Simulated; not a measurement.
# Ba3Yb4O9, PBE: a self-consistent calculation at fixed positions

Program: an electronic-structure code (development build), plane waves with its own PAW datasets. The cell is strained, with displaced atoms. It was generated, and needn't be a real material.

## Input

Lengths are in Å, energies in eV and positions fractional. Keys for the starting density, mixing and convergence are left out.

```yaml
crystal:
  lattice:
    - [6.194294, -0.056489, -0.049738]
    - [-3.146068, 4.906237, 0.093059]
    - [-0.0356, -3.144005, 8.383421]
  atoms:
    - { symbol: Ba, position: [0.011103, 0.04323, 0.021676] }
    - { symbol: Ba, position: [0.173573, 0.31239, 0.507257] }
    - { symbol: Ba, position: [0.605681, 0.175618, 0.800324] }
    - { symbol: Yb, position: [0.449125, 0.894053, 0.323893] }
    - { symbol: Yb, position: [0.889587, 0.774261, 0.625105] }
    - { symbol: Yb, position: [0.765163, 0.503431, 0.224622] }
    - { symbol: Yb, position: [0.319287, 0.647673, 0.957748] }
    - { symbol: O, position: [0.210224, 0.190289, 0.781259] }
    - { symbol: O, position: [0.607609, 0.721781, 0.811685] }
    - { symbol: O, position: [0.019032, 0.580299, 0.803207] }
    - { symbol: O, position: [0.120899, 0.738739, 0.46254] }
    - { symbol: O, position: [0.715451, 0.841858, 0.464104] }
    - { symbol: O, position: [0.596802, 0.318639, 0.472886] }
    - { symbol: O, position: [0.102118, 0.531177, 0.133801] }
    - { symbol: O, position: [0.575941, 0.673413, 0.102699] }
    - { symbol: O, position: [0.413285, 0.016015, 0.134316] }
kpoints:
  mp_grid: { grid: [4, 4, 2], shift: [0.5, 0.5, 0.0] }
magnetization:
  spin_polarized: false
scf:
  occupations: { method: fermi_dirac }
  lower_state_search: "off"
hamiltonian:
  pseudopotentials: { kind: paw }
  xc: pbe
basis:
  ecutwfc: 420
```

## Result

- Free energy: -78153.2914 eV per cell, -4884.5807 eV per atom (its zero depends on the PAW datasets)
- Energy extrapolated to zero smearing: -78152.8384 eV per cell
- Valence electrons: 180
- k-points at the start of the run: 16
- Spin: not polarised

Electrons near each atom are the smooth valence density's integral over a sphere (radii in Å: Ba 1.40, Yb 1.40, O 0.95). The spheres may overlap, only waves up to 11 Å⁻¹ are summed, and the values aren't ionic charges.

| Atom | Electrons |
|---|---|
| Ba 1 | 7.53 |
| Ba 2 | 7.42 |
| Ba 3 | 7.49 |
| Yb 4 | 22.43 |
| Yb 5 | 22.48 |
| Yb 6 | 22.09 |
| Yb 7 | 22.85 |
| O 8 | 5.67 |
| O 9 | 5.66 |
| O 10 | 5.67 |
| O 11 | 5.67 |
| O 12 | 5.71 |
| O 13 | 5.67 |
| O 14 | 5.77 |
| O 15 | 5.73 |
| O 16 | 5.76 |

Long-wave Fourier components of the smooth valence density, as its integral over the cell times exp(-iG·r), in electrons:

| h k l | d, Å | Re | Im |
|---|---|---|---|
| 0 0 1 | 8.426 | 2.45 | -12.3 |
| 1 -1 0 | 5.191 | -11.9 | -7.63 |
| 1 0 0 | 5.079 | -10.4 | 4.74 |
| 1 -1 1 | 4.819 | -18.6 | 53.1 |
| 1 0 -1 | 4.795 | -17.1 | -45.5 |
| 0 1 -1 | 4.764 | -19.5 | -4.60 |
| 0 1 0 | 4.590 | -12.8 | 49.0 |
| 0 0 2 | 4.213 | -4.80 | 1.08 |
| 1 -1 -1 | 4.105 | -4.38 | -5.78 |
| 1 0 1 | 4.010 | -3.16 | 2.98 |
| 0 1 -2 | 3.812 | -0.23 | -1.74 |
| 1 0 -2 | 3.618 | -16.3 | 3.96 |
| 1 -1 2 | 3.600 | -13.8 | 0.09 |
| 0 1 1 | 3.557 | -18.2 | 2.86 |

This state isn't known to be the ground state.
